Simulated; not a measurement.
# Se6S, HSE06: a self-consistent calculation at fixed positions

Program: an electronic-structure code (development build), plane waves with its own PAW datasets. The cell is a crystal's, with a point defect. It was generated, and needn't be a real material.

## Input

Lengths are in Å, energies in eV and positions fractional. Keys for the starting density, mixing and convergence are left out.

```yaml
crystal:
  lattice:
    - [2.218592, 3.920503, -5.164989]
    - [-2.217658, 3.93429, 0.010936]
    - [2.062522, 3.859049, 5.049297]
  atoms:
    - { symbol: Se, position: [0.457015, 0.759122, 0.77588] }
    - { symbol: Se, position: [0.944823, 0.786031, 0.265843] }
    - { symbol: Se, position: [0.159162, 0.23692, 0.810844] }
    - { symbol: Se, position: [0.643745, 0.257956, 0.320421] }
    - { symbol: Se, position: [0.382475, 0.008413, 0.379648] }
    - { symbol: Se, position: [0.889262, 0.984726, 0.878306] }
    - { symbol: S, position: [0.32099, 0.436358, 0.516008] }
kpoints:
  mp_grid: { grid: [2, 3, 2], shift: [0, 0, 0] }
magnetization:
  spin_polarized: false
scf:
  occupations: { method: fermi_dirac }
hamiltonian:
  pseudopotentials: { kind: paw }
  xc: hse06
total_charge: -1
basis:
  ecutwfc: 420
```

## Result

The hybrid ran on the mesh above. Its free energy and density were then corrected to a 3×5×3 mesh, by adding the change that a PBE run showed between the two meshes.

- Free energy: -33713.0723 eV per cell, -4816.1532 eV per atom (its zero depends on the PAW datasets)
- Valence electrons: 103
- k-points at the start of the run: 8
- Spin: not polarised

Electrons near each atom are the smooth valence density's integral over a sphere (radii in Å: Se 1.40, S 1.32). The spheres may overlap, only waves up to 11 Å⁻¹ are summed, and the values aren't ionic charges.

| Atom | Electrons |
|---|---|
| Se 1 | 14.99 |
| Se 2 | 15.03 |
| Se 3 | 15.00 |
| Se 4 | 14.98 |
| Se 5 | 15.13 |
| Se 6 | 14.98 |
| S 7 | 5.50 |

Long-wave Fourier components of the smooth valence density, as its integral over the cell times exp(-iG·r), in electrons:

| h k l | d, Å | Re | Im |
|---|---|---|---|
| 1 0 0 | 6.167 | -3.17 | -4.53 |
| 0 0 1 | 5.975 | -4.75 | 0.82 |
| 1 0 -1 | 5.105 | 3.14 | 4.34 |
| 0 1 1 | 4.138 | 2.86 | 3.54 |
| 1 1 0 | 4.121 | 0.80 | 4.70 |
| 1 1 1 | 3.911 | 31.6 | -2.21 |
| 0 1 0 | 3.839 | 25.1 | -1.21 |
| 1 0 1 | 3.773 | 32.4 | 8.26 |
| 2 0 -1 | 3.142 | 1.71 | -0.60 |
| 2 1 0 | 3.124 | -26.3 | 47.2 |
| 1 -1 -1 | 3.100 | 57.1 | -2.88 |
| 0 1 2 | 3.086 | 5.00 | 16.2 |
| 2 0 0 | 3.083 | 12.1 | 15.7 |
| 1 0 -2 | 3.065 | -1.09 | -0.29 |

This state isn't known to be the ground state.
